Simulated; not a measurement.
# Ru4Th2, PBE: a self-consistent calculation at fixed positions

Program: an electronic-structure code (development build), plane waves with its own PAW datasets. The cell is a crystal's, with a point defect. It was generated, and needn't be a real material.

## Input

Lengths are in Å, energies in eV and positions fractional. Keys for the starting density, mixing and convergence are left out.

```yaml
crystal:
  lattice:
    - [-0.042783, 3.867592, 3.878339]
    - [3.841453, -0.010729, 3.846285]
    - [3.833403, 3.827489, -0.002679]
  atoms:
    - { symbol: Ru, position: [0.59518, 0.640363, 0.657] }
    - { symbol: Th, position: [0.103277, 0.619017, 0.622189] }
    - { symbol: Ru, position: [0.611509, 0.567965, 0.116882] }
    - { symbol: Ru, position: [0.616796, 0.161335, 0.560396] }
    - { symbol: Ru, position: [0.015786, 0.964832, 0.014946] }
    - { symbol: Th, position: [0.263599, 0.239325, 0.247352] }
kpoints:
  mp_grid: { grid: [4, 4, 4], shift: [0.5, 0.0, 0.0] }
magnetization:
  spin_polarized: false
scf:
  occupations: { method: fermi_dirac, width: 0.0459 }
  lower_state_search: "off"
hamiltonian:
  pseudopotentials: { kind: paw }
  xc: pbe
basis:
  ecutwfc: 420
```

## Result

- Free energy: -49980.5246 eV per cell, -8330.0874 eV per atom (its zero depends on the PAW datasets)
- Energy extrapolated to zero smearing: -49980.4987 eV per cell
- Valence electrons: 88
- k-points at the start of the run: 32
- Spin: not polarised

Electrons near each atom are the smooth valence density's integral over a sphere (radii in Å: Ru 1.40, Th 1.40). The spheres may overlap, only waves up to 11 Å⁻¹ are summed, and the values aren't ionic charges.

| Atom | Electrons |
|---|---|
| Ru 1 | 15.43 |
| Th 2 | 9.12 |
| Ru 3 | 15.59 |
| Ru 4 | 15.47 |
| Ru 5 | 14.89 |
| Th 6 | 8.72 |

Long-wave Fourier components of the smooth valence density, as its integral over the cell times exp(-iG·r), in electrons:

| h k l | d, Å | Re | Im |
|---|---|---|---|
| 1 0 0 | 4.500 | -11.9 | 11.2 |
| 0 1 0 | 4.450 | -5.21 | 4.87 |
| 0 0 1 | 4.438 | -1.69 | 3.48 |
| 1 1 1 | 4.434 | 8.30 | -13.4 |
| 1 1 0 | 3.864 | 12.9 | -3.26 |
| 0 1 1 | 3.858 | -4.02 | 6.12 |
| 1 0 1 | 3.853 | 8.16 | -6.57 |
| 1 -1 0 | 2.744 | 16.9 | -6.02 |
| 1 0 -1 | 2.742 | 16.5 | -0.79 |
| 2 1 1 | 2.738 | 15.9 | 4.64 |
| 1 2 1 | 2.718 | 2.90 | 11.5 |
| 0 1 -1 | 2.718 | 7.70 | 6.44 |
| 1 1 2 | 2.708 | 5.91 | 3.46 |
| 1 -1 -1 | 2.342 | 18.9 | 2.47 |

This state isn't known to be the ground state.
